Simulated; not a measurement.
# CH4, BLYP: a self-consistent calculation at fixed positions

Program: an electronic-structure code (development build), plane waves with its own PAW datasets. The system is an isolated atom, molecule or cluster in a periodic box.

## Input

Lengths are in Å, energies in eV and positions fractional. Keys for the starting density, mixing and convergence are left out.

```yaml
crystal:
  lattice:
    - [10.23581, 0.0, 0.0]
    - [0.0, 10.184113, 0.0]
    - [0.0, 0.0, 10.149449]
  atoms:
    - { symbol: C, position: [0.517217251, 0.525090727, 0.476980145] }
    - { symbol: H, position: [0.581290202, 0.57916472, 0.422272543] }
    - { symbol: H, position: [0.508169925, 0.553874567, 0.577727457] }
    - { symbol: H, position: [0.418709798, 0.523832639, 0.435649765] }
    - { symbol: H, position: [0.54893016, 0.42083528, 0.47506997] }
kpoints:
  mp_grid: { grid: [1, 1, 1], shift: [0.0, 0.0, 0.0] }
magnetization:
  spin_polarized: false
scf:
  occupations: { method: fermi_dirac }
  lower_state_search: "off"
hamiltonian:
  pseudopotentials: { kind: paw }
  xc: blyp
basis:
  ecutwfc: 420
```

## Result

- Free energy: -316.6072 eV per cell, -63.3214 eV per atom (its zero depends on the PAW datasets)
- Energy extrapolated to zero smearing: -316.6072 eV per cell
- Valence electrons: 8
- k-points at the start of the run: 1
- Spin: not polarised

Electrons near each atom are the smooth valence density's integral over a sphere (radii in Å: C 1.06, H 0.66). The spheres may overlap, only waves up to 11 Å⁻¹ are summed, and the values aren't ionic charges.

| Atom | Electrons |
|---|---|
| C 1 | 4.67 |
| H 2 | 0.96 |
| H 3 | 0.90 |
| H 4 | 0.87 |
| H 5 | 0.85 |

Long-wave Fourier components of the smooth valence density, as its integral over the cell times exp(-iG·r), in electrons:

| h k l | d, Å | Re | Im |
|---|---|---|---|
| 1 0 0 | 10.236 | -7.37 | 0.75 |
| 0 1 0 | 10.184 | -7.33 | 1.06 |
| 0 0 1 | 10.149 | -7.32 | -1.08 |
| 1 1 0 | 7.220 | 6.67 | -1.60 |
| 1 -1 0 | 7.220 | 6.84 | 0.33 |
| 1 0 1 | 7.207 | 6.86 | 0.24 |
| 1 0 -1 | 7.207 | 6.65 | -1.63 |
| 0 1 1 | 7.189 | 6.85 | 0.05 |
| 0 1 -1 | 7.189 | 6.58 | -1.90 |
| 1 1 1 | 5.883 | -6.31 | 0.63 |
| 1 1 -1 | 5.883 | -5.96 | 2.24 |
| 1 -1 1 | 5.883 | -6.25 | -1.15 |
| 1 -1 -1 | 5.883 | -6.29 | 0.64 |
| 2 0 0 | 5.118 | 5.75 | -1.29 |

This state isn't known to be the ground state.
